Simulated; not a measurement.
# SK2In6, RPBE: a self-consistent calculation at fixed positions

Program: an electronic-structure code (development build), plane waves with its own PAW datasets. The cell is a known structure type with other elements put in, then strained and with its atoms displaced. It was generated, and needn't be a real material.

## Input

Lengths are in Å, energies in eV and positions fractional. Keys for the starting density, mixing and convergence are left out.

```yaml
crystal:
  lattice:
    - [-0.072434, 7.034134, 0.11936]
    - [7.013379, -0.072434, -0.099914]
    - [3.541123, 3.396449, -5.014184]
  atoms:
    - { symbol: S, position: [0.998007, 0.004805, 0.991355] }
    - { symbol: K, position: [0.245157, 0.749766, 0.489509] }
    - { symbol: K, position: [0.7539, 0.261893, 0.508888] }
    - { symbol: In, position: [0.248191, 0.253074, 0.496666] }
    - { symbol: In, position: [0.754141, 0.738916, 0.513492] }
    - { symbol: In, position: [0.252741, 0.267861, 0.980334] }
    - { symbol: In, position: [0.251536, 0.749859, 0.995751] }
    - { symbol: In, position: [0.746379, 0.760842, 0.999302] }
    - { symbol: In, position: [0.756363, 0.255792, 0.001258] }
kpoints:
  mp_grid: { grid: [3, 3, 4], shift: [0.0, 0.0, 0.5] }
magnetization:
  spin_polarized: false
scf:
  occupations: { method: fermi_dirac }
  lower_state_search: "off"
hamiltonian:
  pseudopotentials: { kind: paw }
  xc: rpbe
total_charge: 2
basis:
  ecutwfc: 420
```

## Result

- Free energy: -37642.4053 eV per cell, -4182.4895 eV per atom (its zero depends on the PAW datasets)
- Energy extrapolated to zero smearing: -37642.3452 eV per cell
- Valence electrons: 100
- k-points at the start of the run: 18
- Spin: not polarised

Electrons near each atom are the smooth valence density's integral over a sphere (radii in Å: S 1.32, K 1.40, In 1.40). The spheres may overlap, only waves up to 11 Å⁻¹ are summed, and the values aren't ionic charges.

| Atom | Electrons |
|---|---|
| S 1 | 5.63 |
| K 2 | 7.86 |
| K 3 | 7.86 |
| In 4 | 11.35 |
| In 5 | 11.31 |
| In 6 | 11.35 |
| In 7 | 11.33 |
| In 8 | 11.39 |
| In 9 | 11.36 |

Long-wave Fourier components of the smooth valence density, as its integral over the cell times exp(-iG·r), in electrons:

| h k l | d, Å | Re | Im |
|---|---|---|---|
| 1 0 0 | 5.851 | 5.43 | 0.05 |
| 0 1 1 | 5.824 | 6.03 | 0.06 |
| 0 1 0 | 5.674 | 2.24 | -0.10 |
| 1 0 1 | 5.671 | 3.37 | 0.42 |
| 0 0 1 | 5.020 | 11.2 | 2.34 |
| 1 -1 0 | 5.014 | 11.1 | 1.03 |
| 1 1 1 | 4.915 | 11.2 | 0.06 |
| 1 -1 -1 | 3.628 | -2.43 | 1.17 |
| 1 1 0 | 3.519 | -2.32 | 0.02 |
| 2 0 1 | 3.515 | -2.45 | -0.93 |
| 1 1 2 | 3.506 | -2.46 | -0.30 |
| 0 2 1 | 3.505 | -2.35 | 1.96 |
| 1 -1 1 | 3.473 | -2.44 | 4.50 |
| 1 0 -1 | 3.062 | 2.42 | -0.01 |

This state isn't known to be the ground state.
